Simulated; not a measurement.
# Zn8Cl4N4, r2SCAN: a self-consistent calculation at fixed positions

Program: an electronic-structure code (development build), plane waves with its own PAW datasets. The cell is strained, with displaced atoms. It was generated, and needn't be a real material.

## Input

Lengths are in Å, energies in eV and positions fractional. Keys for the starting density, mixing and convergence are left out.

```yaml
crystal:
  lattice:
    - [6.142523, -0.099433, 0.093518]
    - [-0.119799, 7.449214, -0.017486]
    - [0.090516, -0.014047, 5.906006]
  atoms:
    - { symbol: Zn, position: [0.3888, 0.345597, 0.668675] }
    - { symbol: Zn, position: [0.607715, 0.672657, 0.177161] }
    - { symbol: Zn, position: [0.09432, 0.823934, 0.173623] }
    - { symbol: Zn, position: [0.867443, 0.169712, 0.64386] }
    - { symbol: Zn, position: [0.026988, 0.432777, 0.300473] }
    - { symbol: Zn, position: [0.969736, 0.540206, 0.826901] }
    - { symbol: Zn, position: [0.468214, 0.95859, 0.838625] }
    - { symbol: Zn, position: [0.524588, 0.043065, 0.321283] }
    - { symbol: Cl, position: [0.585728, 0.588074, 0.606925] }
    - { symbol: Cl, position: [0.409296, 0.388327, 0.126721] }
    - { symbol: Cl, position: [0.923146, 0.105204, 0.120287] }
    - { symbol: Cl, position: [0.089218, 0.871255, 0.634871] }
    - { symbol: "N", position: [0.081771, 0.375619, 0.614966] }
    - { symbol: "N", position: [0.910555, 0.629019, 0.149558] }
    - { symbol: "N", position: [0.417335, 0.88228, 0.116694] }
    - { symbol: "N", position: [0.607485, 0.108751, 0.633193] }
kpoints:
  mp_grid: { grid: [3, 3, 3], shift: [0.5, 0.5, 0.5] }
magnetization:
  spin_polarized: false
scf:
  occupations: { method: fermi_dirac }
  lower_state_search: "off"
hamiltonian:
  pseudopotentials: { kind: paw }
  xc: r2scan
basis:
  ecutwfc: 500
```

## Result

- Free energy: -32487.0605 eV per cell, -2030.4413 eV per atom (its zero depends on the PAW datasets)
- Energy extrapolated to zero smearing: -32487.0605 eV per cell
- Valence electrons: 144
- k-points at the start of the run: 14
- Spin: not polarised

Electrons near each atom are the smooth valence density's integral over a sphere (radii in Å: Zn 1.40, Cl 1.28, N 1.02). The spheres may overlap, only waves up to 11 Å⁻¹ are summed, and the values aren't ionic charges.

| Atom | Electrons |
|---|---|
| Zn 1 | 11.48 |
| Zn 2 | 11.53 |
| Zn 3 | 11.68 |
| Zn 4 | 12.12 |
| Zn 5 | 11.60 |
| Zn 6 | 11.48 |
| Zn 7 | 12.07 |
| Zn 8 | 11.67 |
| Cl 9 | 6.31 |
| Cl 10 | 6.25 |
| Cl 11 | 6.25 |
| Cl 12 | 6.21 |
| N 13 | 4.94 |
| N 14 | 5.01 |
| N 15 | 5.06 |
| N 16 | 5.12 |

Long-wave Fourier components of the smooth valence density, as its integral over the cell times exp(-iG·r), in electrons:

| h k l | d, Å | Re | Im |
|---|---|---|---|
| 0 1 0 | 7.446 | -0.82 | -0.76 |
| 1 0 0 | 6.138 | 0.10 | 1.73 |
| 0 0 1 | 5.904 | -0.09 | -3.04 |
| 1 -1 0 | 4.813 | -20.2 | 1.44 |
| 1 1 0 | 4.663 | -18.8 | 1.32 |
| 0 1 -1 | 4.635 | -17.7 | 21.9 |
| 0 1 1 | 4.617 | 19.9 | 20.8 |
| 1 0 1 | 4.321 | 0.32 | -4.18 |
| 1 0 -1 | 4.192 | 0.02 | -0.60 |
| 1 -1 1 | 3.780 | -3.32 | -10.9 |
| 0 2 0 | 3.723 | 15.9 | 3.48 |
| 1 1 1 | 3.697 | -10.7 | -4.30 |
| 1 -1 -1 | 3.683 | 0.98 | -6.44 |
| 1 1 -1 | 3.623 | 1.65 | -10.2 |

This state isn't known to be the ground state.
